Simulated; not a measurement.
# Dy2Ni4Si4, PBE: a self-consistent calculation at fixed positions

Program: an electronic-structure code (development build), plane waves with its own PAW datasets. The cell is a known structure type with other elements put in, at an estimated volume. It was generated, and needn't be a real material.

## Input

Lengths are in Å, energies in eV and positions fractional. Keys for the starting density, mixing and convergence are left out.

```yaml
crystal:
  lattice:
    - [0.0, 3.93694138, 0.0]
    - [7.87388276, 0.0, 0.0]
    - [1.96847119, 1.96847119, -4.71654867]
  atoms:
    - { symbol: Dy, position: [0.0, 0.0, 0.0], spin: 5.0 }
    - { symbol: Dy, position: [0.0, 0.5, 0.0], spin: -5.0 }
    - { symbol: Ni, position: [0.75, 0.125, 0.5], spin: 2.0 }
    - { symbol: Ni, position: [0.75, 0.625, 0.5], spin: -2.0 }
    - { symbol: Ni, position: [0.25, 0.375, 0.5], spin: 2.0 }
    - { symbol: Ni, position: [0.25, 0.875, 0.5], spin: -2.0 }
    - { symbol: Si, position: [0.368, 0.184, 0.264] }
    - { symbol: Si, position: [0.368, 0.684, 0.264] }
    - { symbol: Si, position: [0.632, 0.316, 0.736] }
    - { symbol: Si, position: [0.632, 0.816, 0.736] }
kpoints:
  mp_grid: { grid: [5, 3, 4], shift: [0.0, 0.0, 0.0] }
magnetization:
  spin_polarized: true
scf:
  occupations: { method: tetrahedron }
hamiltonian:
  pseudopotentials: { kind: paw }
  xc: pbe
basis:
  ecutwfc: 420
```

## Result

- Free energy: -47120.7418 eV per cell, -4712.0742 eV per atom (its zero depends on the PAW datasets)
- Valence electrons: 128
- k-points at the start of the run: 31
- Spin: collinear
- Total spin moment of the cell: about 0.0 μB

Electrons near each atom are the smooth valence density's integral over a sphere (radii in Å: Dy 1.40, Ni 1.38, Si 1.40). The spheres may overlap, only waves up to 11 Å⁻¹ are summed, and the values aren't ionic charges. The spin moments are the program's own, from other spheres that don't overlap.

| Atom | Electrons | Spin moment, μB |
|---|---|---|
| Dy 1 | 17.88 | 4.75 |
| Dy 2 | 17.88 | -4.75 |
| Ni 3 | 18.17 | 0.02 |
| Ni 4 | 18.17 | -0.02 |
| Ni 5 | 18.17 | -0.02 |
| Ni 6 | 18.17 | 0.02 |
| Si 7 | 3.85 | 0.00 |
| Si 8 | 3.85 | 0.00 |
| Si 9 | 3.85 | 0.00 |
| Si 10 | 3.85 | 0.00 |

Long-wave Fourier components of the smooth valence density, as its integral over the cell times exp(-iG·r), in electrons:

| h k l | d, Å | Re | Im |
|---|---|---|---|
| 0 0 1 | 4.716 | -32.4 | 0.00 |
| 0 2 1 | 3.633 | 23.8 | 0.00 |
| 1 0 0 | 3.633 | 23.9 | 0.00 |
| 1 0 1 | 3.633 | 23.9 | 0.00 |
| 0 2 0 | 3.633 | 23.8 | 0.00 |
| 1 2 1 | 2.784 | -25.4 | 0.00 |
| 1 -2 0 | 2.784 | -25.4 | 0.00 |
| 0 2 2 | 2.457 | 22.9 | 0.00 |
| 1 0 2 | 2.457 | 22.9 | 0.00 |
| 1 0 -1 | 2.457 | 22.9 | 0.00 |
| 0 2 -1 | 2.457 | 22.9 | 0.00 |
| 1 2 2 | 2.397 | 68.5 | 0.00 |
| 1 -2 -1 | 2.397 | 68.5 | 0.00 |
| 1 -2 1 | 2.397 | 68.5 | 0.00 |

This state isn't known to be the ground state. An open f shell has many self-consistent states, and a run often ends in a higher one.
